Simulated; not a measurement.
# Cs4Ge2S8, LDA: a self-consistent calculation at fixed positions

Program: an electronic-structure code (development build), plane waves with its own PAW datasets. The cell is a known structure type with other elements put in, at an estimated volume, with no exact symmetry. It was generated, and needn't be a real material.

## Input

Lengths are in Å, energies in eV and positions fractional. Keys for the starting density, mixing and convergence are left out.

```yaml
crystal:
  lattice:
    - [-0.01962575, 7.21157369, 0.09302712]
    - [7.62661699, -3.62540295, 0.04484754]
    - [-2.2799615, 3.50666164, -7.94685447]
  atoms:
    - { symbol: Cs, position: [0.162926, 0.042041, 0.710418] }
    - { symbol: Cs, position: [0.843233, 0.959705, 0.277635] }
    - { symbol: Cs, position: [0.415382, 0.67608, 0.841317] }
    - { symbol: Cs, position: [0.596152, 0.334099, 0.159227] }
    - { symbol: Ge, position: [0.169642, 0.621083, 0.313001] }
    - { symbol: Ge, position: [0.831966, 0.361656, 0.693145] }
    - { symbol: S, position: [0.312544, 0.89689, 0.267337] }
    - { symbol: S, position: [0.701108, 0.092583, 0.722656] }
    - { symbol: S, position: [0.127935, 0.352516, 0.11916] }
    - { symbol: S, position: [0.874594, 0.642763, 0.889709] }
    - { symbol: S, position: [0.29607, 0.63451, 0.467487] }
    - { symbol: S, position: [0.157675, 0.371327, 0.53437] }
    - { symbol: S, position: [0.670264, 0.367074, 0.536981] }
    - { symbol: S, position: [0.815986, 0.623201, 0.463761] }
kpoints:
  mp_grid: { grid: [3, 3, 3], shift: [0.5, 0.5, 0.0] }
magnetization:
  spin_polarized: false
scf:
  occupations: { method: gaussian, width: 0.2154 }
  lower_state_search: "off"
hamiltonian:
  pseudopotentials: { kind: paw }
  xc: lda
basis:
  ecutwfc: 420
```

## Result

- Free energy: -37416.9338 eV per cell, -2672.6381 eV per atom (its zero depends on the PAW datasets)
- Energy extrapolated to zero smearing: -37416.9338 eV per cell
- Valence electrons: 112
- k-points at the start of the run: 14
- Spin: not polarised

Electrons near each atom are the smooth valence density's integral over a sphere (radii in Å: Cs 1.40, Ge 1.40, S 1.32). The spheres may overlap, only waves up to 11 Å⁻¹ are summed, and the values aren't ionic charges.

| Atom | Electrons |
|---|---|
| Cs 1 | 6.68 |
| Cs 2 | 6.66 |
| Cs 3 | 6.68 |
| Cs 4 | 6.69 |
| Ge 5 | 13.82 |
| Ge 6 | 13.52 |
| S 7 | 5.23 |
| S 8 | 5.31 |
| S 9 | 5.27 |
| S 10 | 5.22 |
| S 11 | 5.71 |
| S 12 | 5.30 |
| S 13 | 5.38 |
| S 14 | 5.27 |

Long-wave Fourier components of the smooth valence density, as its integral over the cell times exp(-iG·r), in electrons:

| h k l | d, Å | Re | Im |
|---|---|---|---|
| 0 0 1 | 7.963 | -18.7 | -0.16 |
| 0 1 0 | 7.302 | -22.8 | -0.69 |
| 0 1 -1 | 6.359 | -6.51 | -0.56 |
| 1 0 0 | 6.299 | 12.7 | 0.32 |
| 1 -1 1 | 6.245 | 13.9 | -0.80 |
| 1 -1 0 | 5.809 | -23.3 | 1.55 |
| 1 0 1 | 5.679 | -24.2 | 0.73 |
| 0 1 1 | 4.750 | 20.1 | 1.55 |
| 1 0 -1 | 4.431 | 11.1 | 0.78 |
| 1 -1 2 | 4.336 | 8.80 | -2.63 |
| 1 -2 1 | 4.160 | 8.25 | -0.24 |
| 1 1 0 | 4.142 | 12.1 | -0.41 |
| 0 1 -2 | 4.008 | 19.8 | 2.80 |
| 0 0 2 | 3.982 | -21.2 | -0.61 |

This state isn't known to be the ground state.
